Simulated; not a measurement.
# YbSb, PBE: a self-consistent calculation at fixed positions

Program: an electronic-structure code (development build), plane waves with its own PAW datasets. The cell is a known structure type with other elements put in, then strained and with its atoms displaced. It was generated, and needn't be a real material.

## Input

Lengths are in Å, energies in eV and positions fractional. Keys for the starting density, mixing and convergence are left out.

```yaml
crystal:
  lattice:
    - [0.030817, 3.019421, 3.075952]
    - [3.118473, -0.012775, 3.119544]
    - [3.089125, 3.033664, 0.016573]
  atoms:
    - { symbol: Yb, position: [0.990454, 0.95152, 0.042608] }
    - { symbol: Sb, position: [0.514447, 0.511206, 0.496369] }
kpoints:
  mp_grid: { grid: [5, 5, 5], shift: [0.5, 0.0, 0.5] }
magnetization:
  spin_polarized: false
scf:
  occupations: { method: fermi_dirac }
  lower_state_search: "off"
hamiltonian:
  pseudopotentials: { kind: paw }
  xc: pbe
basis:
  ecutwfc: 420
```

## Result

- Free energy: -20281.0093 eV per cell, -10140.5047 eV per atom (its zero depends on the PAW datasets)
- Energy extrapolated to zero smearing: -20280.9338 eV per cell
- Valence electrons: 39
- k-points at the start of the run: 63
- Spin: not polarised

Electrons near each atom are the smooth valence density's integral over a sphere (radii in Å: Yb 1.40, Sb 1.40). The spheres may overlap, only waves up to 11 Å⁻¹ are summed, and the values aren't ionic charges.

| Atom | Electrons |
|---|---|
| Yb 1 | 22.04 |
| Sb 2 | 13.29 |

Long-wave Fourier components of the smooth valence density, as its integral over the cell times exp(-iG·r), in electrons:

| h k l | d, Å | Re | Im |
|---|---|---|---|
| 0 1 0 | 3.577 | 6.97 | 6.14 |
| 1 1 1 | 3.558 | 7.79 | 3.15 |
| 0 0 1 | 3.533 | 7.13 | -4.98 |
| 1 0 0 | 3.511 | 7.76 | 1.99 |
| 1 1 0 | 3.089 | 24.6 | 4.46 |
| 0 1 1 | 3.088 | 25.8 | 0.18 |
| 1 0 1 | 3.033 | 25.1 | -4.00 |
| 1 2 1 | 2.205 | 18.4 | 3.77 |
| 0 1 -1 | 2.174 | 17.2 | 6.40 |
| 1 1 2 | 2.164 | 19.0 | -2.93 |
| 1 -1 0 | 2.163 | 18.9 | -3.25 |
| 1 0 -1 | 2.163 | 18.5 | 3.42 |
| 2 1 1 | 2.155 | 18.8 | 0.56 |
| 1 2 0 | 1.874 | 3.50 | 8.10 |

This state isn't known to be the ground state.
